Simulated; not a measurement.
# Pr2K2Te4, PBE: a self-consistent calculation at fixed positions

Program: an electronic-structure code (development build), plane waves with its own PAW datasets. The cell matches entry 1533751 of the Crystallography Open Database, at 0.972 times its volume per atom.

## Input

Lengths are in Å, energies in eV and positions fractional. Keys for the starting density, mixing and convergence are left out.

```yaml
crystal:
  lattice:
    - [2.27714402, 1.31471348, 8.0565814]
    - [-2.27714402, 1.31471348, 8.0565814]
    - [0.0, -5.25883411, 16.1131628]
  atoms:
    - { symbol: Pr, position: [0.0, 0.0, 0.0], spin: 2, spin_axis: [0.0, -0.31026, 0.95065] }
    - { symbol: Pr, position: [0.0, 0.0, 0.5], spin: 2, spin_axis: [0.0, -0.31026, 0.95065] }
    - { symbol: K, position: [0.5, 0.5, 0.25] }
    - { symbol: K, position: [0.5, 0.5, 0.75] }
    - { symbol: Te, position: [0.26121, 0.26121, 0.130605] }
    - { symbol: Te, position: [0.26121, 0.26121, 0.630605] }
    - { symbol: Te, position: [0.73879, 0.73879, 0.369395] }
    - { symbol: Te, position: [0.73879, 0.73879, 0.869395] }
kpoints:
  mp_grid: { grid: [5, 5, 3], shift: [0.5, 0.5, 0.0] }
magnetization:
  noncollinear: true
  spin_orbit: false
scf:
  occupations: { method: fermi_dirac }
hamiltonian:
  pseudopotentials: { kind: paw }
  xc: pbe
basis:
  ecutwfc: 420
```

## Result

- Free energy: -44875.8187 eV per cell, -5609.4773 eV per atom (its zero depends on the PAW datasets)
- Energy extrapolated to zero smearing: -44875.6566 eV per cell
- Valence electrons: 108
- k-points at the start of the run: 24
- Spin: spinor wavefunctions
- Total spin moment of the cell: about (0.0, -1.2, 3.8) μB

Electrons near each atom are the smooth valence density's integral over a sphere (radii in Å: Pr 1.40, K 1.40, Te 1.40). The spheres may overlap, only waves up to 11 Å⁻¹ are summed, and the values aren't ionic charges. The spin moments are the program's own, under a smooth weight round each atom that overlaps its neighbours', so an atom can show some of a neighbour's spin and they needn't add up to the total.

| Atom | Electrons | Spin moment (x, y, z), μB |
|---|---|---|
| Pr 1 | 10.38 | 0.00, -0.60, 1.83 |
| Pr 2 | 10.38 | 0.00, -0.60, 1.83 |
| K 3 | 7.85 | 0.00, 0.00, 0.00 |
| K 4 | 7.85 | 0.00, 0.00, 0.00 |
| Te 5 | 14.23 | 0.00, 0.01, -0.03 |
| Te 6 | 14.23 | 0.00, 0.01, -0.03 |
| Te 7 | 14.23 | 0.00, 0.01, -0.03 |
| Te 8 | 14.23 | 0.00, 0.01, -0.03 |

Long-wave Fourier components of the smooth valence density, as its integral over the cell times exp(-iG·r), in electrons:

| h k l | d, Å | Re | Im |
|---|---|---|---|
| 1 1 2 | 8.057 | 18.8 | 0.00 |
| 2 2 4 | 4.028 | -14.7 | 0.00 |
| 0 0 2 | 3.893 | -0.47 | 0.00 |
| 0 1 0 | 3.893 | -0.47 | 0.00 |
| 1 0 0 | 3.893 | -0.47 | 0.00 |
| 1 1 0 | 3.749 | -17.9 | 0.00 |
| 0 1 2 | 3.749 | -17.9 | 0.00 |
| 1 0 2 | 3.749 | -17.9 | 0.00 |
| 1 2 2 | 3.303 | 62.9 | 0.00 |
| 2 1 2 | 3.303 | 62.9 | 0.00 |
| 1 1 4 | 3.303 | 62.9 | 0.00 |
| 2 2 2 | 3.056 | -12.0 | 0.00 |
| 1 2 4 | 3.056 | -12.0 | 0.00 |
| 2 1 4 | 3.056 | -12.0 | 0.00 |

This state isn't known to be the ground state. An open f shell has many self-consistent states, and a run often ends in a higher one.
